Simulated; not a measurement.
# Pb4Ti4O12, PBE +U: a self-consistent calculation at fixed positions

Program: an electronic-structure code (development build), plane waves with its own PAW datasets. The cell is a known structure type with other elements put in, at an estimated volume. It was generated, and needn't be a real material.

## Input

Lengths are in Å, energies in eV and positions fractional. Keys for the starting density, mixing and convergence are left out.

```yaml
crystal:
  lattice:
    - [2.8156358, 4.87683102, 0.0]
    - [-5.6312716, 6.50244169, 5.19842005]
    - [2.8156358, 1.62561067, 5.19842005]
  atoms:
    - { symbol: Pb, position: [0.466855, 0.177715, 0.888575] }
    - { symbol: Pb, position: [0.966855, 0.677715, 0.388575] }
    - { symbol: Pb, position: [0.033145, 0.322285, 0.611425] }
    - { symbol: Pb, position: [0.533145, 0.822285, 0.111425] }
    - { symbol: Ti, position: [0.280355, 0.573215, 0.866075] }
    - { symbol: Ti, position: [0.780355, 0.073215, 0.366075] }
    - { symbol: Ti, position: [0.219645, 0.926785, 0.633925] }
    - { symbol: Ti, position: [0.719645, 0.426785, 0.133925] }
    - { symbol: O, position: [0.30287, 0.47566, 0.25928] }
    - { symbol: O, position: [0.80287, 0.97566, 0.75928] }
    - { symbol: O, position: [0.267605, 0.781075, 0.953865] }
    - { symbol: O, position: [0.767605, 0.281075, 0.453865] }
    - { symbol: O, position: [0.327115, 0.110735, 0.624205] }
    - { symbol: O, position: [0.827115, 0.610735, 0.124205] }
    - { symbol: O, position: [0.19713, 0.02434, 0.24072] }
    - { symbol: O, position: [0.69713, 0.52434, 0.74072] }
    - { symbol: O, position: [0.232395, 0.718925, 0.546135] }
    - { symbol: O, position: [0.732395, 0.218925, 0.046135] }
    - { symbol: O, position: [0.172885, 0.389265, 0.875795] }
    - { symbol: O, position: [0.672885, 0.889265, 0.375795] }
kpoints:
  mp_grid: { grid: [4, 2, 4], shift: [0.0, 0.0, 0.5] }
magnetization:
  spin_polarized: true
scf:
  occupations: { method: methfessel_paxton, width: 0.1155 }
hamiltonian:
  pseudopotentials: { kind: paw }
  xc: pbe
  hubbard:
    projectors: all-electron-ortho-atomic
    sites: [{ species: Ti, l: d, u_eff: 2.27 }]
basis:
  ecutwfc: 420
```

## Result

- Free energy: -64433.9765 eV per cell, -3221.6988 eV per atom (its zero depends on the PAW datasets)
- Energy extrapolated to zero smearing: -64433.9766 eV per cell
- Valence electrons: 176
- k-points at the start of the run: 16
- Spin: collinear, with every site's spin moment under 0.01 μB

Electrons near each atom are the smooth valence density's integral over a sphere (radii in Å: Pb 1.40, Ti 1.40, O 0.95). The spheres may overlap, only waves up to 11 Å⁻¹ are summed, and the values aren't ionic charges.

| Atom | Electrons |
|---|---|
| Pb 1 | 12.05 |
| Pb 2 | 12.05 |
| Pb 3 | 12.05 |
| Pb 4 | 12.05 |
| Ti 5 | 10.77 |
| Ti 6 | 10.77 |
| Ti 7 | 10.77 |
| Ti 8 | 10.77 |
| O 9 | 5.62 |
| O 10 | 5.62 |
| O 11 | 5.62 |
| O 12 | 5.62 |
| O 13 | 5.62 |
| O 14 | 5.62 |
| O 15 | 5.62 |
| O 16 | 5.62 |
| O 17 | 5.62 |
| O 18 | 5.62 |
| O 19 | 5.62 |
| O 20 | 5.62 |

Long-wave Fourier components of the smooth valence density, as the integral over the cell of the density times exp(-iG·r), in electrons:

| h k l | d, Å | Re | Im |
|---|---|---|---|
| 0 1 1 | 5.198 | -2.08 | 0.00 |
| 1 1 0 | 4.655 | 1.27 | 0.00 |
| 0 2 0 | 4.655 | 1.27 | 0.00 |
| 1 0 1 | 4.655 | 1.27 | 0.00 |
| 1 2 1 | 4.135 | -25.3 | 0.00 |
| 0 1 -1 | 4.135 | -25.3 | 0.00 |
| 1 -1 0 | 4.135 | -25.3 | 0.00 |
| 1 0 -1 | 3.045 | -46.3 | 0.00 |
| 0 3 1 | 3.045 | -46.3 | 0.00 |
| 1 1 2 | 3.045 | -46.3 | 0.00 |
| 1 3 0 | 2.816 | 30.2 | 0.00 |
| 2 1 1 | 2.816 | 30.2 | 0.00 |
| 1 -2 1 | 2.816 | 30.2 | 0.00 |
| 1 3 2 | 2.628 | -0.92 | 0.00 |

This state isn't known to be the ground state.
